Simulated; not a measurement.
# Cd2Ge2Li4S8, r2SCAN: a self-consistent calculation at fixed positions

Program: an electronic-structure code (development build), plane waves with its own PAW datasets. The cell is a slab in vacuum. It was generated, and needn't be a real material.

## Input

Lengths are in Å, energies in eV and positions fractional. Keys for the starting density, mixing and convergence are left out.

```yaml
crystal:
  lattice:
    - [6.450187, 0.0, 0.0]
    - [0.096909, -6.603798, 0.0]
    - [0.0, 0.0, 16.367024]
  atoms:
    - { symbol: Cd, position: [0.336611, 0.842754, 0.062854] }
    - { symbol: Cd, position: [0.83883, 0.07181, 0.277567] }
    - { symbol: Ge, position: [0.349196, 0.747346, 0.280056] }
    - { symbol: Ge, position: [0.880057, 0.160106, 0.058403] }
    - { symbol: Li, position: [0.910855, 0.565638, 0.403193] }
    - { symbol: Li, position: [0.431166, 0.271147, 0.40227] }
    - { symbol: Li, position: [0.872567, 0.602674, 0.164691] }
    - { symbol: Li, position: [0.339773, 0.306766, 0.167698] }
    - { symbol: S, position: [0.770722, 0.83455, 0.052144] }
    - { symbol: S, position: [0.2858, 0.099552, 0.296381] }
    - { symbol: S, position: [0.281429, 0.55211, 0.39862] }
    - { symbol: S, position: [0.781575, 0.254957, 0.41312] }
    - { symbol: S, position: [0.286501, 0.645798, 0.17397] }
    - { symbol: S, position: [0.750143, 0.302782, 0.162219] }
    - { symbol: S, position: [0.732582, 0.753189, 0.28496] }
    - { symbol: S, position: [0.224035, 0.185784, 0.055126] }
kpoints:
  mp_grid: { grid: [3, 3, 1], shift: [0.5, 0.0, 0.0] }
magnetization:
  spin_polarized: false
scf:
  occupations: { method: fermi_dirac }
  lower_state_search: "off"
hamiltonian:
  pseudopotentials: { kind: paw }
  xc: r2scan
basis:
  ecutwfc: 500
```

## Result

- Free energy: -33216.9759 eV per cell, -2076.0610 eV per atom (its zero depends on the PAW datasets)
- Energy extrapolated to zero smearing: -33216.8626 eV per cell
- Valence electrons: 128
- k-points at the start of the run: 5
- Spin: not polarised

Electrons near each atom are the smooth valence density's integral over a sphere (radii in Å: Cd 1.40, Ge 1.40, Li 1.40, S 1.32). The spheres may overlap, only waves up to 11 Å⁻¹ are summed, and the values aren't ionic charges.

| Atom | Electrons |
|---|---|
| Cd 1 | 18.79 |
| Cd 2 | 18.88 |
| Ge 3 | 13.39 |
| Ge 4 | 13.19 |
| Li 5 | 2.82 |
| Li 6 | 3.26 |
| Li 7 | 3.04 |
| Li 8 | 3.09 |
| S 9 | 5.26 |
| S 10 | 5.28 |
| S 11 | 5.28 |
| S 12 | 5.23 |
| S 13 | 5.89 |
| S 14 | 5.52 |
| S 15 | 5.47 |
| S 16 | 5.45 |

Long-wave Fourier components of the smooth valence density, as the integral over the cell of the density times exp(-iG·r), in electrons:

| h k l | d, Å | Re | Im |
|---|---|---|---|
| 0 0 1 | 16.367 | 27.1 | -85.6 |
| 0 0 2 | 8.184 | -10.2 | -11.0 |
| 0 1 0 | 6.604 | 26.3 | 4.17 |
| 1 0 0 | 6.449 | 0.98 | -1.20 |
| 0 1 1 | 6.124 | 22.6 | -10.7 |
| 0 1 -1 | 6.124 | 13.4 | 21.9 |
| 1 0 1 | 6.000 | 3.10 | -6.49 |
| 1 0 -1 | 6.000 | -0.47 | -6.65 |
| 0 0 3 | 5.456 | 27.6 | -16.6 |
| 0 1 2 | 5.139 | 1.88 | -12.4 |
| 0 1 -2 | 5.139 | -4.77 | 1.56 |
| 1 0 2 | 5.066 | -4.44 | -7.76 |
| 1 0 -2 | 5.066 | 6.71 | -7.07 |
| 1 1 0 | 4.648 | 34.9 | -12.1 |

This state isn't known to be the ground state.
